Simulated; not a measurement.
# O8Ca6V2, a composed functional: a self-consistent calculation at fixed positions

Program: an electronic-structure code (development build), plane waves with its own PAW datasets. The cell is a known structure type with other elements put in, then strained and with its atoms displaced. It was generated, and needn't be a real material.

## Input

Lengths are in Å, energies in eV and positions fractional. Keys for the starting density, mixing and convergence are left out.

```yaml
crystal:
  lattice:
    - [7.596224, -0.121016, -0.062376]
    - [-0.104183, 6.400172, 0.20786]
    - [-0.048779, 0.188811, 5.61208]
  atoms:
    - { symbol: O, position: [0.488634, 0.172915, 0.83795] }
    - { symbol: O, position: [0.994747, 0.81781, 0.340982] }
    - { symbol: O, position: [0.219116, 0.679511, 0.892533] }
    - { symbol: O, position: [0.270923, 0.307393, 0.394556] }
    - { symbol: O, position: [0.772841, 0.677554, 0.889104] }
    - { symbol: O, position: [0.708907, 0.309951, 0.384483] }
    - { symbol: Ca, position: [0.498703, 0.851545, 0.990665] }
    - { symbol: Ca, position: [0.990032, 0.195297, 0.487704] }
    - { symbol: V, position: [0.002421, 0.829999, 0.967713] }
    - { symbol: V, position: [0.500554, 0.165614, 0.529563] }
    - { symbol: O, position: [0.003715, 0.125726, 0.910485] }
    - { symbol: O, position: [0.495715, 0.876615, 0.402807] }
    - { symbol: Ca, position: [0.25521, 0.347984, 0.970826] }
    - { symbol: Ca, position: [0.252771, 0.676632, 0.493519] }
    - { symbol: Ca, position: [0.760321, 0.326263, 0.995563] }
    - { symbol: Ca, position: [0.742301, 0.658129, 0.498271] }
kpoints:
  mp_grid: { grid: [3, 3, 3], shift: [0.0, 0.0, 0.5] }
magnetization:
  spin_polarized: false
scf:
  occupations: { method: fermi_dirac, width: 0.1316 }
  lower_state_search: "off"
hamiltonian:
  pseudopotentials: { kind: paw }
  xc: { exchange: { b88: 0.85, rpw86: 0.15 }, correlation: pbesol }
basis:
  ecutwfc: 420
```

## Result

- Free energy: -21394.3212 eV per cell, -1337.1451 eV per atom (its zero depends on the PAW datasets)
- Energy extrapolated to zero smearing: -21393.8152 eV per cell
- Valence electrons: 134
- k-points at the start of the run: 14
- Spin: not polarised

Electrons near each atom are the smooth valence density's integral over a sphere (radii in Å: O 0.95, Ca 1.40, V 1.40). The spheres may overlap, only waves up to 11 Å⁻¹ are summed, and the values aren't ionic charges.

| Atom | Electrons |
|---|---|
| O 1 | 5.78 |
| O 2 | 5.59 |
| O 3 | 5.68 |
| O 4 | 5.61 |
| O 5 | 5.65 |
| O 6 | 5.68 |
| Ca 7 | 8.61 |
| Ca 8 | 8.56 |
| V 9 | 12.46 |
| V 10 | 12.93 |
| O 11 | 5.67 |
| O 12 | 5.65 |
| Ca 13 | 8.66 |
| Ca 14 | 8.64 |
| Ca 15 | 8.64 |
| Ca 16 | 8.64 |

Long-wave Fourier components of the smooth valence density, as its integral over the cell times exp(-iG·r), in electrons:

| h k l | d, Å | Re | Im |
|---|---|---|---|
| 1 0 0 | 7.593 | -0.52 | -0.32 |
| 0 1 0 | 6.387 | 6.06 | -0.94 |
| 0 0 1 | 5.603 | -0.20 | 5.13 |
| 1 -1 0 | 4.965 | -3.33 | -10.5 |
| 1 1 0 | 4.814 | -1.45 | 10.0 |
| 1 0 -1 | 4.541 | 11.1 | 0.93 |
| 1 0 1 | 4.475 | 14.0 | -2.12 |
| 0 1 1 | 4.356 | 1.09 | 9.75 |
| 0 1 -1 | 4.081 | 0.48 | 7.88 |
| 1 -1 -1 | 3.834 | 2.37 | -0.11 |
| 2 0 0 | 3.796 | 7.10 | 0.87 |
| 1 1 1 | 3.725 | 1.72 | -0.99 |
| 1 -1 1 | 3.608 | 7.89 | 0.70 |
| 1 1 -1 | 3.582 | 8.62 | 3.93 |

This state isn't known to be the ground state.
